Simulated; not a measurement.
# Y4C4I4, a composed functional: a self-consistent calculation at fixed positions

Program: an electronic-structure code (development build), plane waves with its own PAW datasets. The cell is a slab in vacuum. It was generated, and needn't be a real material.

## Input

Lengths are in Å, energies in eV and positions fractional. Keys for the starting density, mixing and convergence are left out.

```yaml
crystal:
  lattice:
    - [4.04055, 0.0, 0.0]
    - [-2.075469, 3.627132, 0.0]
    - [0.0, 0.0, 36.36078464]
  atoms:
    - { symbol: "Y", position: [0.159859, 0.369645, 0.39162422] }
    - { symbol: "Y", position: [0.273211, 0.513757, 0.68257672] }
    - { symbol: "Y", position: [0.883059, 0.803925, 0.47141177] }
    - { symbol: "Y", position: [0.956203, 0.979642, 0.76623167] }
    - { symbol: C, position: [0.447683, 0.917172, 0.42277062] }
    - { symbol: C, position: [0.513145, 0.051451, 0.71600406] }
    - { symbol: C, position: [0.617031, 0.249665, 0.43973116] }
    - { symbol: C, position: [0.67534, 0.389202, 0.73339521] }
    - { symbol: I, position: [0.175564, 0.34069, 0.23376833] }
    - { symbol: I, position: [0.253641, 0.505408, 0.52863761] }
    - { symbol: I, position: [0.851874, 0.704915, 0.33192804] }
    - { symbol: I, position: [0.923869, 0.850006, 0.62604051] }
kpoints:
  mp_grid: { grid: [5, 5, 1], shift: [0.0, 0.5, 0.0] }
magnetization:
  spin_polarized: false
scf:
  occupations: { method: methfessel_paxton, width: 0.0297 }
  lower_state_search: "off"
hamiltonian:
  pseudopotentials: { kind: paw }
  xc: { exchange: r2scan, correlation: pbe }
efield:
  axis: 3
  dipole_correction: true
basis:
  ecutwfc: 500
```

## Result

- Free energy: -46562.5350 eV per cell, -3880.2112 eV per atom (its zero depends on the PAW datasets)
- Energy extrapolated to zero smearing: -46562.5345 eV per cell
- Valence electrons: 128
- k-points at the start of the run: 13
- Spin: not polarised

Electrons near each atom are the smooth valence density's integral over a sphere (radii in Å: Y 1.40, C 1.06, I 1.40). The spheres may overlap, only waves up to 11 Å⁻¹ are summed, and the values aren't ionic charges.

| Atom | Electrons |
|---|---|
| Y 1 | 8.80 |
| Y 2 | 8.81 |
| Y 3 | 8.83 |
| Y 4 | 8.70 |
| C 5 | 4.15 |
| C 6 | 4.08 |
| C 7 | 4.14 |
| C 8 | 4.03 |
| I 9 | 14.88 |
| I 10 | 15.16 |
| I 11 | 15.10 |
| I 12 | 15.16 |

Long-wave Fourier components of the smooth valence density, as its integral over the cell times exp(-iG·r), in electrons:

| h k l | d, Å | Re | Im |
|---|---|---|---|
| 0 0 1 | 36.361 | -66.2 | 0.01 |
| 0 0 2 | 18.180 | -17.3 | 0.17 |
| 0 0 3 | 12.120 | 13.2 | -5.75 |
| 0 0 4 | 9.090 | 14.3 | 10.3 |
| 0 0 5 | 7.272 | -1.24 | -2.11 |
| 0 0 6 | 6.060 | -0.53 | -7.24 |
| 0 0 7 | 5.194 | -24.7 | 0.49 |
| 0 0 8 | 4.545 | 16.7 | 5.14 |
| 0 0 9 | 4.040 | 16.4 | 12.7 |
| 0 0 10 | 3.636 | -12.9 | -32.6 |
| 0 1 0 | 3.627 | -14.1 | 10.2 |
| 0 1 1 | 3.609 | 1.91 | -0.48 |
| 0 1 -1 | 3.609 | 17.5 | -28.2 |
| 0 1 2 | 3.557 | -2.36 | 7.76 |

This state isn't known to be the ground state.
